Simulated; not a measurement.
# Gd2Pb6, r2SCAN: a self-consistent calculation at fixed positions

Program: an electronic-structure code (development build), plane waves with its own PAW datasets. The cell matches entry 1523856 of the Crystallography Open Database, at 1.025 times its volume per atom.

## Input

Lengths are in Å, energies in eV and positions fractional. Keys for the starting density, mixing and convergence are left out.

```yaml
crystal:
  lattice:
    - [4.86738465, 4.86738465, 0.0]
    - [0.0, 4.86738465, 4.86738465]
    - [4.86738465, 0.0, 4.86738465]
  symmetry: { detect: false, time_reversal: true }
  atoms:
    - { symbol: Gd, position: [0.0, 0.0, 0.0], spin: 7.0 }
    - { symbol: Gd, position: [0.5, 0.5, 0.5], spin: 7.0 }
    - { symbol: Pb, position: [0.0, 0.5, 0.0] }
    - { symbol: Pb, position: [0.5, 0.0, 0.5] }
    - { symbol: Pb, position: [0.0, 0.0, 0.5] }
    - { symbol: Pb, position: [0.5, 0.5, 0.0] }
    - { symbol: Pb, position: [0.0, 0.5, 0.5] }
    - { symbol: Pb, position: [0.5, 0.0, 0.0] }
kpoints:
  mp_grid: { grid: [3, 3, 3], shift: [0.0, 0.0, 0.0] }
magnetization:
  spin_polarized: true
scf:
  occupations: { method: gaussian, width: 0.1904 }
  lower_state_search: standard
hamiltonian:
  pseudopotentials: { kind: paw }
  xc: r2scan
basis:
  ecutwfc: 500
```

## Result

- Free energy: -90220.9684 eV per cell, -11277.6210 eV per atom (its zero depends on the PAW datasets)
- Energy extrapolated to zero smearing: -90220.9019 eV per cell
- Valence electrons: 120
- k-points at the start of the run: 14
- Spin: collinear
- Total spin moment of the cell: about 0.0 μB

Electrons near each atom are the smooth valence density's integral over a sphere (radii in Å: Gd 1.40, Pb 1.40). The spheres may overlap, only waves up to 11 Å⁻¹ are summed, and the values aren't ionic charges. The spin moments are the program's own, from other spheres that don't overlap.

| Atom | Electrons | Spin moment, μB |
|---|---|---|
| Gd 1 | 15.62 | 7.10 |
| Gd 2 | 15.62 | -7.10 |
| Pb 3 | 12.07 | 0.00 |
| Pb 4 | 12.07 | 0.00 |
| Pb 5 | 12.07 | 0.00 |
| Pb 6 | 12.07 | 0.00 |
| Pb 7 | 12.06 | 0.00 |
| Pb 8 | 12.06 | 0.00 |

Long-wave Fourier components of the smooth valence density, as its integral over the cell times exp(-iG·r), in electrons:

| h k l | d, Å | Re | Im |
|---|---|---|---|
| 0 1 1 | 4.867 | 6.59 | 0.00 |
| 1 0 1 | 4.867 | 6.59 | 0.00 |
| 1 1 0 | 4.867 | 6.59 | 0.00 |
| 0 1 -1 | 3.442 | 5.78 | 0.00 |
| 1 0 -1 | 3.442 | 5.77 | 0.00 |
| 1 1 2 | 3.442 | 5.78 | 0.00 |
| 1 -1 0 | 3.442 | 5.77 | 0.00 |
| 1 2 1 | 3.442 | 5.77 | 0.00 |
| 2 1 1 | 3.442 | 5.77 | 0.00 |
| 0 0 2 | 2.810 | 61.3 | 0.00 |
| 0 2 0 | 2.810 | 61.3 | 0.00 |
| 2 0 0 | 2.810 | 61.3 | 0.00 |
| 2 2 2 | 2.810 | 61.3 | 0.00 |
| 0 2 2 | 2.434 | 51.5 | 0.00 |

This state isn't known to be the ground state.
